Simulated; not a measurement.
# Y2Os4Si4, a composed functional: a self-consistent calculation at fixed positions

Program: an electronic-structure code (development build), plane waves with its own PAW datasets. The cell is a crystal's, with a point defect. It was generated, and needn't be a real material.

## Input

Lengths are in Å, energies in eV and positions fractional. Keys for the starting density, mixing and convergence are left out.

```yaml
crystal:
  lattice:
    - [-2.077985, 6.152396, 4.934412]
    - [4.039538, -0.020305, -0.02369]
    - [2.037374, 2.021993, -4.914865]
  atoms:
    - { symbol: "Y", position: [0.01381, 0.03028, 0.991033] }
    - { symbol: "Y", position: [0.50209, 0.006283, 0.4935] }
    - { symbol: Os, position: [0.36884, 0.248225, 0.866819] }
    - { symbol: Os, position: [0.874345, 0.243003, 0.371897] }
    - { symbol: Os, position: [0.117369, 0.741437, 0.603155] }
    - { symbol: Si, position: [0.631552, 0.745791, 0.122848] }
    - { symbol: Si, position: [0.183451, 0.393372, 0.437285] }
    - { symbol: Si, position: [0.690583, 0.341268, 0.944535] }
    - { symbol: Si, position: [0.308341, 0.599153, 0.062152] }
    - { symbol: Os, position: [0.812246, 0.635685, 0.521739] }
kpoints:
  mp_grid: { grid: [3, 5, 4], shift: [0.5, 0.5, 0.5] }
magnetization:
  spin_polarized: false
scf:
  occupations: { method: fermi_dirac }
  lower_state_search: "off"
hamiltonian:
  pseudopotentials: { kind: paw }
  xc:
    exchange: { pbe: { weight: 1.0, kappa: 0.782, mu: 0.1769 } }
    correlation: pbe
basis:
  ecutwfc: 420
```

## Result

- Free energy: -55438.0733 eV per cell, -5543.8073 eV per atom (its zero depends on the PAW datasets)
- Energy extrapolated to zero smearing: -55437.9881 eV per cell
- Valence electrons: 102
- k-points at the start of the run: 30
- Spin: not polarised

Electrons near each atom are the smooth valence density's integral over a sphere (radii in Å: Y 1.40, Os 1.40, Si 1.40). The spheres may overlap, only waves up to 11 Å⁻¹ are summed, and the values aren't ionic charges.

| Atom | Electrons |
|---|---|
| Y 1 | 8.96 |
| Y 2 | 8.92 |
| Os 3 | 15.20 |
| Os 4 | 15.68 |
| Os 5 | 15.44 |
| Si 6 | 4.08 |
| Si 7 | 4.43 |
| Si 8 | 3.99 |
| Si 9 | 4.01 |
| Os 10 | 15.84 |

Long-wave Fourier components of the smooth valence density, as its integral over the cell times exp(-iG·r), in electrons:

| h k l | d, Å | Re | Im |
|---|---|---|---|
| 1 0 0 | 7.558 | 13.3 | 1.96 |
| 0 0 1 | 5.097 | -19.2 | 7.16 |
| 1 0 -1 | 4.908 | -28.2 | -9.79 |
| 2 0 0 | 3.779 | 1.27 | 14.4 |
| 1 0 1 | 3.767 | 3.25 | -17.8 |
| 1 -1 -1 | 3.751 | 4.15 | -1.06 |
| 0 1 0 | 3.720 | 1.92 | -4.10 |
| 1 -1 0 | 3.567 | -2.09 | -13.1 |
| 0 1 1 | 3.553 | 0.56 | -16.2 |
| 2 0 -1 | 3.546 | 0.39 | 0.15 |
| 2 -1 -1 | 3.195 | -2.50 | 2.74 |
| 1 1 0 | 3.148 | -2.98 | 3.30 |
| 2 -1 0 | 2.887 | -5.69 | 0.09 |
| 1 1 1 | 2.859 | -5.67 | -2.76 |

This state isn't known to be the ground state.
